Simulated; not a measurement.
# La4As4N4, r2SCAN: a self-consistent calculation at fixed positions

Program: an electronic-structure code (development build), plane waves with its own PAW datasets. The cell is a known structure type with other elements put in, at an estimated volume. It was generated, and needn't be a real material.

## Input

Lengths are in Å, energies in eV and positions fractional. Keys for the starting density, mixing and convergence are left out.

```yaml
crystal:
  lattice:
    - [6.926565, 0.0, 0.0]
    - [0.0, 3.688175, 0.0]
    - [0.0, 0.0, 9.103968]
  atoms:
    - { symbol: La, position: [0.22219, 0.25, 0.34357] }
    - { symbol: La, position: [0.27781, 0.75, 0.84357] }
    - { symbol: La, position: [0.72219, 0.25, 0.15643] }
    - { symbol: La, position: [0.77781, 0.75, 0.65643] }
    - { symbol: As, position: [0.08944, 0.25, 0.03845] }
    - { symbol: As, position: [0.41056, 0.75, 0.53845] }
    - { symbol: As, position: [0.58944, 0.25, 0.46155] }
    - { symbol: As, position: [0.91056, 0.75, 0.96155] }
    - { symbol: "N", position: [0.09344, 0.25, 0.65021] }
    - { symbol: "N", position: [0.40656, 0.75, 0.15021] }
    - { symbol: "N", position: [0.59344, 0.25, 0.84979] }
    - { symbol: "N", position: [0.90656, 0.75, 0.34979] }
kpoints:
  mp_grid: { grid: [3, 5, 2], shift: [0.5, 0.5, 0.0] }
magnetization:
  spin_polarized: false
scf:
  occupations: { method: gaussian, width: 0.0129 }
  lower_state_search: "off"
hamiltonian:
  pseudopotentials: { kind: paw }
  xc: r2scan
total_charge: 1
basis:
  ecutwfc: 500
```

## Result

- Free energy: -46067.4222 eV per cell, -3838.9518 eV per atom (its zero depends on the PAW datasets)
- Energy extrapolated to zero smearing: -46067.4216 eV per cell
- Valence electrons: 123
- k-points at the start of the run: 12
- Spin: not polarised

Electrons near each atom are the smooth valence density's integral over a sphere (radii in Å: La 1.40, As 1.40, N 1.02). The spheres may overlap, only waves up to 11 Å⁻¹ are summed, and the values aren't ionic charges.

| Atom | Electrons |
|---|---|
| La 1 | 8.22 |
| La 2 | 8.22 |
| La 3 | 8.22 |
| La 4 | 8.22 |
| As 5 | 14.46 |
| As 6 | 14.46 |
| As 7 | 14.46 |
| As 8 | 14.46 |
| N 9 | 4.42 |
| N 10 | 4.42 |
| N 11 | 4.42 |
| N 12 | 4.42 |

Long-wave Fourier components of the smooth valence density, as its integral over the cell times exp(-iG·r), in electrons:

| h k l | d, Å | Re | Im |
|---|---|---|---|
| 1 0 1 | 5.513 | 31.1 | 0.00 |
| 1 0 -1 | 5.513 | 31.1 | 0.00 |
| 0 0 2 | 4.552 | 28.0 | 0.00 |
| 1 0 2 | 3.804 | 0.65 | 0.00 |
| 1 0 -2 | 3.804 | -0.65 | 0.00 |
| 2 0 0 | 3.463 | 6.15 | 0.00 |
| 0 1 1 | 3.418 | -14.6 | 0.00 |
| 0 1 -1 | 3.418 | 14.6 | 0.00 |
| 2 0 1 | 3.237 | -3.20 | 0.00 |
| 2 0 -1 | 3.237 | 3.20 | 0.00 |
| 1 1 1 | 3.065 | -7.74 | 0.00 |
| 1 1 -1 | 3.065 | -7.74 | 0.00 |
| 1 -1 1 | 3.065 | 7.74 | 0.00 |
| 1 -1 -1 | 3.065 | 7.74 | 0.00 |

This state isn't known to be the ground state.
